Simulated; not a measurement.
# Sb2Au2Na4FeSF6, PBE: a self-consistent calculation at fixed positions

Program: an electronic-structure code (development build), plane waves with its own PAW datasets. The cell is a stack of two films. It was generated, and needn't be a real material.

## Input

Lengths are in Å, energies in eV and positions fractional. Keys for the starting density, mixing and convergence are left out.

```yaml
crystal:
  lattice:
    - [5.678355, 0.127406, -0.007811]
    - [0.132841, 6.106466, -0.078834]
    - [-0.014791, -0.143174, 10.742252]
  atoms:
    - { symbol: Sb, position: [0.499145, 0.884725, 0.44642] }
    - { symbol: Sb, position: [0.020733, 0.221914, 0.206758] }
    - { symbol: Au, position: [0.262072, 0.468821, 0.043315] }
    - { symbol: Au, position: [0.753415, 0.478669, 0.045989] }
    - { symbol: Na, position: [0.518416, 0.973467, 0.141761] }
    - { symbol: Na, position: [0.017685, 0.162117, 0.531476] }
    - { symbol: Na, position: [0.982511, 0.720049, 0.332359] }
    - { symbol: Na, position: [0.514232, 0.395237, 0.355312] }
    - { symbol: Fe, position: [0.79167, 0.701295, 0.864] }
    - { symbol: S, position: [0.261197, 0.197751, 0.855056] }
    - { symbol: F, position: [0.468871, 0.488403, 0.891683] }
    - { symbol: F, position: [0.369309, 0.240499, 0.685698] }
    - { symbol: F, position: [0.992809, 0.401663, 0.824628] }
    - { symbol: F, position: [0.088992, 0.931861, 0.826837] }
    - { symbol: F, position: [0.675655, 0.728204, 0.68362] }
    - { symbol: F, position: [0.553522, 0.002083, 0.898726] }
kpoints:
  mp_grid: { grid: [3, 3, 2], shift: [0.0, 0.5, 0.5] }
magnetization:
  spin_polarized: false
scf:
  occupations: { method: cold, width: 0.0292 }
  lower_state_search: "off"
hamiltonian:
  pseudopotentials: { kind: paw }
  xc: pbe
basis:
  ecutwfc: 420
```

## Result

- Free energy: -55437.9526 eV per cell, -3464.8720 eV per atom (its zero depends on the PAW datasets)
- Energy extrapolated to zero smearing: -55437.9540 eV per cell
- Valence electrons: 168
- k-points at the start of the run: 9
- Spin: not polarised

Electrons near each atom are the smooth valence density's integral over a sphere (radii in Å: Sb 1.40, Au 1.40, Na 1.40, Fe 1.40, S 1.32, F 0.96). The spheres may overlap, only waves up to 11 Å⁻¹ are summed, and the values aren't ionic charges.

| Atom | Electrons |
|---|---|
| Sb 1 | 12.95 |
| Sb 2 | 13.06 |
| Au 3 | 17.89 |
| Au 4 | 17.85 |
| Na 5 | 8.21 |
| Na 6 | 8.13 |
| Na 7 | 8.24 |
| Na 8 | 8.24 |
| Fe 9 | 15.18 |
| S 10 | 5.09 |
| F 11 | 6.69 |
| F 12 | 6.58 |
| F 13 | 6.63 |
| F 14 | 6.60 |
| F 15 | 6.59 |
| F 16 | 6.61 |

Long-wave Fourier components of the smooth valence density, as its integral over the cell times exp(-iG·r), in electrons:

| h k l | d, Å | Re | Im |
|---|---|---|---|
| 0 0 1 | 10.739 | 37.9 | 1.47 |
| 0 1 0 | 6.100 | -19.4 | -4.36 |
| 1 0 0 | 5.674 | -5.80 | 8.11 |
| 0 0 2 | 5.370 | 9.60 | 19.5 |
| 0 1 -1 | 5.365 | -23.7 | -6.74 |
| 0 1 1 | 5.246 | -45.0 | -1.90 |
| 1 0 -1 | 5.021 | 7.86 | 7.07 |
| 1 0 1 | 5.013 | -1.34 | 3.48 |
| 1 1 0 | 4.249 | -33.4 | -16.6 |
| 0 1 -2 | 4.084 | 9.26 | -0.14 |
| 1 -1 0 | 4.066 | 21.7 | 2.86 |
| 0 1 2 | 3.979 | -36.9 | 3.89 |
| 1 1 -1 | 3.978 | -8.40 | 18.4 |
| 1 1 1 | 3.925 | -9.10 | -10.1 |

This state isn't known to be the ground state.
